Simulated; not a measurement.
# FeSb, PBE: a self-consistent calculation at fixed positions

Program: an electronic-structure code (development build), plane waves with its own PAW datasets. The cell is a known structure type with other elements put in, then strained and with its atoms displaced. It was generated, and needn't be a real material.

## Input

Lengths are in Å, energies in eV and positions fractional. Keys for the starting density, mixing and convergence are left out.

```yaml
crystal:
  lattice:
    - [3.291308, 0.020081, -0.037537]
    - [0.020081, 3.274011, 0.050688]
    - [-0.037537, 0.050688, 3.358718]
  atoms:
    - { symbol: Fe, position: [0.501943, 0.496433, 0.521265] }
    - { symbol: Sb, position: [0.001411, 0.001644, 0.984084] }
kpoints:
  mp_grid: { grid: [6, 6, 5], shift: [0.5, 0.5, 0.0] }
magnetization:
  spin_polarized: false
scf:
  occupations: { method: fermi_dirac }
  lower_state_search: "off"
hamiltonian:
  pseudopotentials: { kind: paw }
  xc: pbe
basis:
  ecutwfc: 420
```

## Result

- Free energy: -10963.8809 eV per cell, -5481.9405 eV per atom (its zero depends on the PAW datasets)
- Energy extrapolated to zero smearing: -10963.8199 eV per cell
- Valence electrons: 31
- k-points at the start of the run: 90
- Spin: not polarised

Electrons near each atom are the smooth valence density's integral over a sphere (radii in Å: Fe 1.40, Sb 1.40). The spheres may overlap, only waves up to 11 Å⁻¹ are summed, and the values aren't ionic charges.

| Atom | Electrons |
|---|---|
| Fe 1 | 15.46 |
| Sb 2 | 13.10 |

Long-wave Fourier components of the smooth valence density, as its integral over the cell times exp(-iG·r), in electrons:

| h k l | d, Å | Re | Im |
|---|---|---|---|
| 0 0 1 | 3.357 | -2.46 | 2.61 |
| 1 0 0 | 3.291 | -2.54 | 0.06 |
| 0 1 0 | 3.273 | -2.54 | -0.37 |
| 0 1 1 | 2.380 | 16.8 | -0.46 |
| 1 0 -1 | 2.377 | 16.8 | 0.43 |
| 1 1 0 | 2.335 | 16.6 | -0.03 |
| 1 0 1 | 2.323 | 16.4 | -0.78 |
| 0 1 -1 | 2.308 | 16.2 | 0.74 |
| 1 -1 0 | 2.306 | 16.4 | -0.33 |
| 1 -1 -1 | 1.935 | -2.49 | -1.36 |
| 1 1 1 | 1.922 | -2.45 | 1.44 |
| 1 1 -1 | 1.912 | -2.44 | -1.81 |
| 1 -1 1 | 1.868 | -2.38 | 1.85 |
| 0 0 2 | 1.678 | 11.2 | -0.91 |

This state isn't known to be the ground state.
